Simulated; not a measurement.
# LaSi2, PBEsol: a self-consistent calculation at fixed positions

Program: an electronic-structure code (development build), plane waves with its own PAW datasets. The cell is a known structure type with other elements put in, at an estimated volume. It was generated, and needn't be a real material.

## Input

Lengths are in Å, energies in eV and positions fractional. Keys for the starting density, mixing and convergence are left out.

```yaml
crystal:
  lattice:
    - [1.908717, 3.305993, 0.0]
    - [-1.908717, 3.305993, 0.0]
    - [0.0, 0.0, 4.458318]
  atoms:
    - { symbol: La, position: [0.0, 0.0, 0.0] }
    - { symbol: Si, position: [0.3333, 0.3334, 0.5] }
    - { symbol: Si, position: [0.6666, 0.6667, 0.5] }
kpoints:
  mp_grid: { grid: [5, 5, 4], shift: [0.0, 0.0, 0.5] }
magnetization:
  spin_polarized: false
scf:
  occupations: { method: fermi_dirac }
  lower_state_search: "off"
hamiltonian:
  pseudopotentials: { kind: paw }
  xc: pbesol
basis:
  ecutwfc: 420
```

## Result

- Free energy: -7406.0176 eV per cell, -2468.6725 eV per atom (its zero depends on the PAW datasets)
- Energy extrapolated to zero smearing: -7405.9934 eV per cell
- Valence electrons: 19
- k-points at the start of the run: 18
- Spin: not polarised

Electrons near each atom are the smooth valence density's integral over a sphere (radii in Å: La 1.40, Si 1.40). The spheres may overlap, only waves up to 11 Å⁻¹ are summed, and the values aren't ionic charges.

| Atom | Electrons |
|---|---|
| La 1 | 8.38 |
| Si 2 | 3.96 |
| Si 3 | 3.96 |

Long-wave Fourier components of the smooth valence density, as the integral over the cell of the density times exp(-iG·r), in electrons:

| h k l | d, Å | Re | Im |
|---|---|---|---|
| 0 0 1 | 4.458 | 2.15 | 0.00 |
| 0 1 0 | 3.306 | 3.26 | 0.00 |
| 1 0 0 | 3.306 | 3.26 | 0.00 |
| 1 1 0 | 3.306 | 3.26 | 0.00 |
| 0 1 1 | 2.655 | 3.87 | 0.00 |
| 0 1 -1 | 2.655 | 3.87 | 0.00 |
| 1 0 1 | 2.655 | 3.87 | 0.00 |
| 1 0 -1 | 2.655 | 3.87 | 0.00 |
| 1 1 1 | 2.655 | 3.87 | 0.00 |
| 1 1 -1 | 2.655 | 3.87 | 0.00 |
| 0 0 2 | 2.229 | 2.45 | 0.00 |
| 1 -1 0 | 1.909 | 1.04 | 0.00 |
| 1 2 0 | 1.909 | 1.04 | 0.00 |
| 2 1 0 | 1.909 | 1.04 | 0.00 |

This state isn't known to be the ground state.
